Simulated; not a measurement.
# BaMg2LiSi2, PBE: a self-consistent calculation at fixed positions

Program: an electronic-structure code (development build), plane waves with its own PAW datasets. The cell is a crystal's, with a point defect. It was generated, and needn't be a real material.

## Input

Lengths are in Å, energies in eV and positions fractional. Keys for the starting density, mixing and convergence are left out.

```yaml
crystal:
  lattice:
    - [2.293957, 3.955995, 0.013011]
    - [-2.2285, 3.918203, 0.009778]
    - [-2.244185, 1.318425, 8.576547]
  atoms:
    - { symbol: Ba, position: [0.988362, 0.007848, 0.004041] }
    - { symbol: Mg, position: [0.854244, 0.27163, 0.591107] }
    - { symbol: Mg, position: [0.125089, 0.726207, 0.40732] }
    - { symbol: Li, position: [0.421917, 0.141292, 0.284261] }
    - { symbol: Si, position: [0.749374, 0.472666, 0.273596] }
    - { symbol: Si, position: [0.251937, 0.512684, 0.727801] }
kpoints:
  mp_grid: { grid: [5, 5, 2], shift: [0.0, 0.5, 0.5] }
magnetization:
  spin_polarized: false
scf:
  occupations: { method: fermi_dirac }
  lower_state_search: "off"
hamiltonian:
  pseudopotentials: { kind: paw }
  xc: pbe
basis:
  ecutwfc: 420
```

## Result

- Free energy: -11274.4371 eV per cell, -1879.0729 eV per atom (its zero depends on the PAW datasets)
- Energy extrapolated to zero smearing: -11274.3959 eV per cell
- Valence electrons: 41
- k-points at the start of the run: 25
- Spin: not polarised

Electrons near each atom are the smooth valence density's integral over a sphere (radii in Å: Ba 1.40, Mg 1.40, Li 1.40, Si 1.40). The spheres may overlap, only waves up to 11 Å⁻¹ are summed, and the values aren't ionic charges.

| Atom | Electrons |
|---|---|
| Ba 1 | 7.36 |
| Mg 2 | 8.92 |
| Mg 3 | 8.99 |
| Li 4 | 2.83 |
| Si 5 | 3.23 |
| Si 6 | 3.01 |

Long-wave Fourier components of the smooth valence density, as its integral over the cell times exp(-iG·r), in electrons:

| h k l | d, Å | Re | Im |
|---|---|---|---|
| 0 0 1 | 8.574 | -8.88 | -2.98 |
| 0 0 2 | 4.287 | 5.68 | 0.77 |
| 1 0 0 | 3.906 | 13.5 | 0.11 |
| 1 1 0 | 3.888 | 13.8 | 1.65 |
| 0 1 1 | 3.850 | 13.5 | -1.15 |
| 1 0 -1 | 3.771 | 0.28 | -1.21 |
| 1 1 1 | 3.770 | 0.28 | 1.37 |
| 0 1 0 | 3.725 | 0.26 | -2.00 |
| 1 0 1 | 3.372 | -7.72 | 1.01 |
| 1 1 -1 | 3.349 | -7.63 | -2.49 |
| 0 1 2 | 3.333 | -7.82 | 1.32 |
| 1 1 2 | 3.135 | -0.86 | -1.91 |
| 1 0 -2 | 3.127 | -0.56 | 1.52 |
| 0 1 -1 | 3.102 | -0.61 | 1.33 |

This state isn't known to be the ground state.
